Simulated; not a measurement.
# SnNa3Se4, PBE: a self-consistent calculation at fixed positions

Program: an electronic-structure code (development build), plane waves with its own PAW datasets. The cell is a known structure type with other elements put in, then strained and with its atoms displaced. It was generated, and needn't be a real material.

## Input

Lengths are in Å, energies in eV and positions fractional. Keys for the starting density, mixing and convergence are left out.

```yaml
crystal:
  lattice:
    - [-3.714121, 3.601172, 3.234729]
    - [3.786479, -3.747278, 3.488349]
    - [3.968628, 4.001784, -3.404347]
  atoms:
    - { symbol: Sn, position: [0.512036, 0.54638, 0.026448] }
    - { symbol: Na, position: [0.002523, 0.036989, 0.975427] }
    - { symbol: Na, position: [0.497722, 0.989527, 0.51736] }
    - { symbol: Na, position: [0.048478, 0.512477, 0.501454] }
    - { symbol: Se, position: [0.590568, 0.587955, 0.677626] }
    - { symbol: Se, position: [0.435774, 0.106229, 0.998592] }
    - { symbol: Se, position: [0.931365, 0.907593, 0.355834] }
    - { symbol: Se, position: [0.085465, 0.46019, 0.009939] }
kpoints:
  mp_grid: { grid: [4, 4, 3], shift: [0.5, 0.0, 0.5] }
magnetization:
  spin_polarized: false
scf:
  occupations: { method: fermi_dirac }
  lower_state_search: "off"
hamiltonian:
  pseudopotentials: { kind: paw }
  xc: pbe
basis:
  ecutwfc: 420
```

## Result

- Free energy: -32363.9553 eV per cell, -4045.4944 eV per atom (its zero depends on the PAW datasets)
- Energy extrapolated to zero smearing: -32363.8540 eV per cell
- Valence electrons: 105
- k-points at the start of the run: 24
- Spin: not polarised

Electrons near each atom are the smooth valence density's integral over a sphere (radii in Å: Sn 1.40, Na 1.40, Se 1.40). The spheres may overlap, only waves up to 11 Å⁻¹ are summed, and the values aren't ionic charges.

| Atom | Electrons |
|---|---|
| Sn 1 | 12.50 |
| Na 2 | 8.67 |
| Na 3 | 8.18 |
| Na 4 | 8.18 |
| Se 5 | 15.03 |
| Se 6 | 15.00 |
| Se 7 | 15.09 |
| Se 8 | 15.12 |

Long-wave Fourier components of the smooth valence density, as its integral over the cell times exp(-iG·r), in electrons:

| h k l | d, Å | Re | Im |
|---|---|---|---|
| 0 0 1 | 5.609 | 16.8 | 1.09 |
| 1 -1 0 | 5.245 | 14.5 | 1.58 |
| 0 1 -1 | 5.145 | -7.45 | -4.59 |
| 0 1 0 | 5.134 | -5.77 | 5.40 |
| 1 0 -1 | 5.014 | -3.95 | 2.78 |
| 1 0 0 | 4.920 | -3.41 | -1.04 |
| 1 -1 -1 | 3.870 | 3.21 | -0.03 |
| 1 -1 1 | 3.792 | 2.03 | 1.35 |
| 1 1 -1 | 3.358 | -17.7 | -1.13 |
| 0 1 -2 | 3.143 | 0.35 | -34.6 |
| 0 1 1 | 3.136 | -4.98 | -28.5 |
| 1 0 -2 | 3.134 | 1.30 | -38.7 |
| 1 0 1 | 3.065 | -5.85 | -28.1 |
| 1 -2 0 | 3.053 | 5.00 | -34.7 |

This state isn't known to be the ground state.
